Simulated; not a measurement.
# BCl3, BLYP: a self-consistent calculation at fixed positions

Program: an electronic-structure code (development build), plane waves with its own PAW datasets. The system is an isolated atom, molecule or cluster in a periodic box.

## Input

Lengths are in Å, energies in eV and positions fractional. Keys for the starting density, mixing and convergence are left out.

```yaml
crystal:
  lattice:
    - [10.615447, 0.0, 0.0]
    - [0.0, 11.251538, 0.0]
    - [0.0, 0.0, 10.239617]
  atoms:
    - { symbol: B, position: [0.51369884, 0.495333743, 0.521504542] }
    - { symbol: Cl, position: [0.525142985, 0.634388022, 0.598256737] }
    - { symbol: Cl, position: [0.387519937, 0.457741611, 0.401743263] }
    - { symbol: Cl, position: [0.612480063, 0.365611978, 0.586586371] }
kpoints:
  mp_grid: { grid: [1, 1, 1], shift: [0.0, 0.0, 0.0] }
magnetization:
  spin_polarized: false
scf:
  occupations: { method: fixed }
  lower_state_search: "off"
hamiltonian:
  pseudopotentials: { kind: paw }
  xc: blyp
basis:
  ecutwfc: 420
```

## Result

- Free energy: -3413.8576 eV per cell, -853.4644 eV per atom (its zero depends on the PAW datasets)
- Valence electrons: 24
- k-points at the start of the run: 1
- Spin: not polarised

Electrons near each atom are the smooth valence density's integral over a sphere (radii in Å: B 1.15, Cl 1.28). The spheres may overlap, only waves up to 11 Å⁻¹ are summed, and the values aren't ionic charges.

| Atom | Electrons |
|---|---|
| B 1 | 3.00 |
| Cl 2 | 6.30 |
| Cl 3 | 6.22 |
| Cl 4 | 6.19 |

Long-wave Fourier components of the smooth valence density, as its integral over the cell times exp(-iG·r), in electrons:

| h k l | d, Å | Re | Im |
|---|---|---|---|
| 0 1 0 | 11.252 | -18.0 | -1.89 |
| 1 0 0 | 10.615 | -19.3 | 1.27 |
| 0 0 1 | 10.240 | -19.1 | 3.76 |
| 1 1 0 | 7.721 | 15.7 | 0.67 |
| 1 -1 0 | 7.721 | 13.1 | 0.00 |
| 0 1 1 | 7.573 | 13.1 | 0.21 |
| 0 1 -1 | 7.573 | 15.5 | 3.08 |
| 1 0 1 | 7.370 | 10.3 | -4.71 |
| 1 0 -1 | 7.370 | 20.4 | 2.42 |
| 1 1 1 | 6.165 | -7.28 | 2.70 |
| 1 1 -1 | 6.165 | -17.9 | -3.77 |
| 1 -1 1 | 6.165 | -7.95 | 0.19 |
| 1 -1 -1 | 6.165 | -12.9 | 0.29 |
| 0 2 0 | 5.626 | 5.75 | 3.04 |

This state isn't known to be the ground state.
